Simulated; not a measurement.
# HoBPb2Rb, PBE: a self-consistent calculation at fixed positions

Program: an electronic-structure code (development build), plane waves with its own PAW datasets. The cell is a crystal's, with a point defect. It was generated, and needn't be a real material.

## Input

Lengths are in Å, energies in eV and positions fractional. Keys for the starting density, mixing and convergence are left out.

```yaml
crystal:
  lattice:
    - [5.12452, -0.000857, 0.000204]
    - [-0.000857, 5.123508, 0.001369]
    - [0.000204, 0.001369, 5.121031]
  atoms:
    - { symbol: Ho, position: [0.99798, 0.984534, 0.009455] }
    - { symbol: B, position: [0.501328, 0.49475, 0.525095] }
    - { symbol: Pb, position: [0.012121, 0.508178, 0.51008] }
    - { symbol: Pb, position: [0.510338, 0.977116, 0.50419] }
    - { symbol: Rb, position: [0.508793, 0.499244, 0.0167] }
kpoints:
  mp_grid: { grid: [4, 4, 4], shift: [0.5, 0.5, 0.5] }
magnetization:
  spin_polarized: false
scf:
  occupations: { method: fermi_dirac }
  lower_state_search: "off"
hamiltonian:
  pseudopotentials: { kind: paw }
  xc: pbe
basis:
  ecutwfc: 420
```

## Result

- Free energy: -38549.8427 eV per cell, -7709.9685 eV per atom (its zero depends on the PAW datasets)
- Energy extrapolated to zero smearing: -38549.4612 eV per cell
- Valence electrons: 61
- k-points at the start of the run: 32
- Spin: not polarised

Electrons near each atom are the smooth valence density's integral over a sphere (radii in Å: Ho 1.40, B 1.15, Pb 1.40, Rb 1.40). The spheres may overlap, only waves up to 11 Å⁻¹ are summed, and the values aren't ionic charges.

| Atom | Electrons |
|---|---|
| Ho 1 | 18.87 |
| B 2 | 2.44 |
| Pb 3 | 12.09 |
| Pb 4 | 12.09 |
| Rb 5 | 7.64 |

Long-wave Fourier components of the smooth valence density, as its integral over the cell times exp(-iG·r), in electrons:

| h k l | d, Å | Re | Im |
|---|---|---|---|
| 1 0 0 | 5.125 | 8.59 | 0.49 |
| 0 1 0 | 5.123 | 8.40 | 3.74 |
| 0 0 1 | 5.121 | -0.26 | -0.39 |
| 1 -1 0 | 3.624 | 4.28 | 0.40 |
| 0 1 1 | 3.623 | 11.8 | -1.18 |
| 1 1 0 | 3.623 | 4.15 | 1.91 |
| 1 0 1 | 3.623 | 11.8 | 0.24 |
| 1 0 -1 | 3.622 | 11.7 | 0.87 |
| 0 1 -1 | 3.621 | 11.7 | 0.76 |
| 1 -1 -1 | 2.959 | 30.8 | -1.36 |
| 1 1 1 | 2.958 | 30.7 | -0.77 |
| 1 -1 1 | 2.958 | 30.5 | -4.70 |
| 1 1 -1 | 2.957 | 30.7 | 2.56 |
| 2 0 0 | 2.562 | 28.9 | -1.83 |

This state isn't known to be the ground state.
